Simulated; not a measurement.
# SnB2O6Mg, a composed functional: a self-consistent calculation at fixed positions

Program: an electronic-structure code (development build), plane waves with its own PAW datasets. The cell is a slab in vacuum. It was generated, and needn't be a real material.

## Input

Lengths are in Å, energies in eV and positions fractional. Keys for the starting density, mixing and convergence are left out.

```yaml
crystal:
  lattice:
    - [5.641275, 0.0, 0.0]
    - [1.948357, -4.322935, 0.0]
    - [0.0, 0.0, 20.00516591]
  atoms:
    - { symbol: Sn, position: [0.353444, 0.231898, 0.53677343] }
    - { symbol: B, position: [0.709328, 0.572887, 0.4785093] }
    - { symbol: B, position: [0.999778, 0.914826, 0.56718513] }
    - { symbol: O, position: [0.617984, 0.490721, 0.52745548] }
    - { symbol: O, position: [0.673016, 0.869575, 0.47713147] }
    - { symbol: O, position: [0.719172, 0.433386, 0.42489025] }
    - { symbol: O, position: [0.127104, 0.992264, 0.52324513] }
    - { symbol: O, position: [0.078535, 0.618148, 0.57510975] }
    - { symbol: O, position: [0.221008, 0.472832, 0.43632759] }
    - { symbol: Mg, position: [0.991574, 0.975437, 0.4412246] }
kpoints:
  mp_grid: { grid: [4, 4, 1], shift: [0.0, 0.0, 0.0] }
magnetization:
  spin_polarized: false
scf:
  occupations: { method: fermi_dirac }
  lower_state_search: "off"
hamiltonian:
  pseudopotentials: { kind: paw }
  xc: { exchange: r2scan, correlation: pbesol }
efield:
  axis: 3
  dipole_correction: true
basis:
  ecutwfc: 500
```

## Result

- Free energy: -11706.2477 eV per cell, -1170.6248 eV per atom (its zero depends on the PAW datasets)
- Energy extrapolated to zero smearing: -11706.1468 eV per cell
- Valence electrons: 66
- k-points at the start of the run: 10
- Spin: not polarised

Electrons near each atom are the smooth valence density's integral over a sphere (radii in Å: Sn 1.40, B 1.15, O 0.95, Mg 1.40). The spheres may overlap, only waves up to 11 Å⁻¹ are summed, and the values aren't ionic charges.

| Atom | Electrons |
|---|---|
| Sn 1 | 12.20 |
| B 2 | 6.81 |
| B 3 | 4.92 |
| O 4 | 5.98 |
| O 5 | 5.90 |
| O 6 | 5.91 |
| O 7 | 6.08 |
| O 8 | 5.96 |
| O 9 | 5.47 |
| Mg 10 | 9.41 |

Long-wave Fourier components of the smooth valence density, as its integral over the cell times exp(-iG·r), in electrons:

| h k l | d, Å | Re | Im |
|---|---|---|---|
| 0 0 1 | 20.005 | -62.0 | -0.97 |
| 0 0 2 | 10.003 | 51.0 | 1.59 |
| 0 0 3 | 6.668 | -35.4 | -1.57 |
| 1 0 0 | 5.143 | 5.03 | -4.05 |
| 0 0 4 | 5.001 | 18.7 | 0.70 |
| 1 0 1 | 4.981 | 0.48 | 2.77 |
| 1 0 -1 | 4.981 | -8.58 | 4.80 |
| 1 0 2 | 4.574 | -6.84 | -0.78 |
| 1 0 -2 | 4.574 | 9.59 | -5.28 |
| 0 1 0 | 4.323 | -1.89 | -2.80 |
| 1 1 0 | 4.289 | 2.54 | 6.12 |
| 0 1 1 | 4.225 | 1.06 | 2.88 |
| 0 1 -1 | 4.225 | 1.13 | 2.67 |
| 1 1 1 | 4.194 | -4.30 | -8.89 |

This state isn't known to be the ground state.
